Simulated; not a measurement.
# TlNd3, HSE06: a self-consistent calculation at fixed positions

Program: an electronic-structure code (development build), plane waves with its own PAW datasets. The cell matches entry 1538088 of the Crystallography Open Database, at 1.002 times its volume per atom.

## Input

Lengths are in Å, energies in eV and positions fractional. Keys for the starting density, mixing and convergence are left out.

```yaml
crystal:
  lattice:
    - [4.93705479, 0.0, 0.0]
    - [0.0, 4.93705479, 0.0]
    - [0.0, 0.0, 4.93705479]
  atoms:
    - { symbol: Tl, position: [0.0, 0.0, 0.0] }
    - { symbol: Nd, position: [0.0, 0.5, 0.5], spin: 3.0 }
    - { symbol: Nd, position: [0.5, 0.0, 0.5], spin: 3.0 }
    - { symbol: Nd, position: [0.5, 0.5, 0.0], spin: 3.0 }
kpoints:
  mp_grid: { grid: [4, 4, 4], shift: [0, 0, 0] }
magnetization:
  spin_polarized: true
scf:
  occupations: { method: cold, width: 0.0279 }
hamiltonian:
  pseudopotentials: { kind: paw }
  xc: hse06
basis:
  ecutwfc: 420
```

## Result

- Free energy: -33450.3369 eV per cell, -8362.5842 eV per atom (its zero depends on the PAW datasets)
- Energy extrapolated to zero smearing: -33450.3367 eV per cell
- Valence electrons: 55
- k-points at the start of the run: 10
- Spin: collinear
- Total spin moment of the cell: about 11.2 μB

Electrons near each atom are the smooth valence density's integral over a sphere (radii in Å: Tl 1.40, Nd 1.40). The spheres may overlap, only waves up to 11 Å⁻¹ are summed, and the values aren't ionic charges. The spin moments are the program's own, from other spheres that don't overlap.

| Atom | Electrons | Spin moment, μB |
|---|---|---|
| Tl 1 | 11.42 | -0.07 |
| Nd 2 | 11.52 | 3.48 |
| Nd 3 | 11.52 | 3.48 |
| Nd 4 | 11.52 | 3.48 |

Long-wave Fourier components of the smooth valence density, as its integral over the cell times exp(-iG·r), in electrons:

| h k l | d, Å | Re | Im |
|---|---|---|---|
| 0 1 1 | 3.491 | 0.48 | 0.00 |
| 0 1 -1 | 3.491 | 0.48 | 0.00 |
| 1 0 1 | 3.491 | 0.48 | 0.00 |
| 1 0 -1 | 3.491 | 0.48 | 0.00 |
| 1 1 0 | 3.491 | 0.48 | 0.00 |
| 1 -1 0 | 3.491 | 0.48 | 0.00 |
| 1 1 1 | 2.850 | 24.6 | 0.00 |
| 1 1 -1 | 2.850 | 24.6 | 0.00 |
| 1 -1 1 | 2.850 | 24.6 | 0.00 |
| 1 -1 -1 | 2.850 | 24.6 | 0.00 |
| 0 0 2 | 2.469 | 20.0 | 0.00 |
| 0 2 0 | 2.469 | 20.0 | 0.00 |
| 2 0 0 | 2.469 | 20.0 | 0.00 |
| 0 1 2 | 2.208 | 0.46 | 0.00 |

This state isn't known to be the ground state. A hybrid can settle in a wrong state on a partly filled d or f shell, so these values are doubtful.
